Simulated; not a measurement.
# Rb2TiNaF6, PBE +U: a self-consistent calculation at fixed positions

Program: an electronic-structure code (development build), plane waves with its own PAW datasets. The cell is a known structure type with other elements put in, at an estimated volume. It was generated, and needn't be a real material.

## Input

Lengths are in Å, energies in eV and positions fractional. Keys for the starting density, mixing and convergence are left out.

```yaml
crystal:
  lattice:
    - [0.0, 4.325245, 4.325245]
    - [4.325245, 0.0, 4.325245]
    - [4.325245, 4.325245, 0.0]
  atoms:
    - { symbol: Rb, position: [0.25, 0.25, 0.25] }
    - { symbol: Rb, position: [0.75, 0.75, 0.75] }
    - { symbol: Ti, position: [0.0, 0.0, 0.0] }
    - { symbol: Na, position: [0.5, 0.5, 0.5] }
    - { symbol: F, position: [0.765, 0.235, 0.235] }
    - { symbol: F, position: [0.235, 0.765, 0.235] }
    - { symbol: F, position: [0.235, 0.765, 0.765] }
    - { symbol: F, position: [0.765, 0.235, 0.765] }
    - { symbol: F, position: [0.235, 0.235, 0.765] }
    - { symbol: F, position: [0.765, 0.765, 0.235] }
kpoints:
  mp_grid: { grid: [4, 4, 4], shift: [0.0, 0.0, 0.0] }
magnetization:
  spin_polarized: true
  magnetic_field: -21.27
scf:
  occupations: { method: fermi_dirac }
hamiltonian:
  pseudopotentials: { kind: paw }
  xc: pbe
  hubbard:
    projectors: all-electron-ortho-atomic
    sites: [{ species: Ti, l: d, u: 3.82, j: 0.91 }]
basis:
  ecutwfc: 420
```

## Result

- Free energy: -15383.3813 eV per cell, -1538.3381 eV per atom (its zero depends on the PAW datasets)
- Energy extrapolated to zero smearing: -15383.3813 eV per cell
- Valence electrons: 81
- k-points at the start of the run: 36 (the crystal's symmetry wasn't imposed)
- Spin: collinear
- Total spin moment of the cell: about -1.0 μB

Electrons near each atom are the smooth valence density's integral over a sphere (radii in Å: Rb 1.40, Ti 1.40, Na 1.40, F 0.96). The spheres may overlap, only waves up to 11 Å⁻¹ are summed, and the values aren't ionic charges. The spin moments are the program's own, from other spheres that don't overlap.

| Atom | Electrons | Spin moment, μB |
|---|---|---|
| Rb 1 | 7.45 | 0.00 |
| Rb 2 | 7.45 | 0.00 |
| Ti 3 | 11.18 | -0.73 |
| Na 4 | 8.42 | 0.00 |
| F 5 | 6.72 | -0.01 |
| F 6 | 6.71 | 0.00 |
| F 7 | 6.72 | -0.01 |
| F 8 | 6.71 | 0.00 |
| F 9 | 6.71 | 0.00 |
| F 10 | 6.71 | 0.00 |

Eigenvalues of the Hubbard occupation matrices (spin up; spin down):

- Ti 3 3d: 0.06 0.09 0.09 0.17 0.18; 0.09 0.10 0.17 0.19 0.99

Long-wave Fourier components of the smooth valence density, as its integral over the cell times exp(-iG·r), in electrons:

| h k l | d, Å | Re | Im |
|---|---|---|---|
| 0 1 0 | 4.994 | 5.32 | 0.00 |
| 1 0 0 | 4.994 | 5.35 | 0.00 |
| 1 1 1 | 4.994 | 5.35 | 0.00 |
| 0 0 1 | 4.994 | 5.32 | 0.00 |
| 0 1 1 | 4.325 | 17.4 | 0.00 |
| 1 0 1 | 4.325 | 17.5 | 0.00 |
| 1 1 0 | 4.325 | 17.5 | 0.00 |
| 1 2 1 | 3.058 | 11.7 | 0.00 |
| 1 -1 0 | 3.058 | 11.7 | 0.00 |
| 2 1 1 | 3.058 | 11.9 | 0.00 |
| 0 1 -1 | 3.058 | 11.7 | 0.00 |
| 1 0 -1 | 3.058 | 11.7 | 0.00 |
| 1 1 2 | 3.058 | 11.7 | 0.00 |
| 0 2 1 | 2.608 | -0.84 | 0.00 |

This state isn't known to be the ground state.
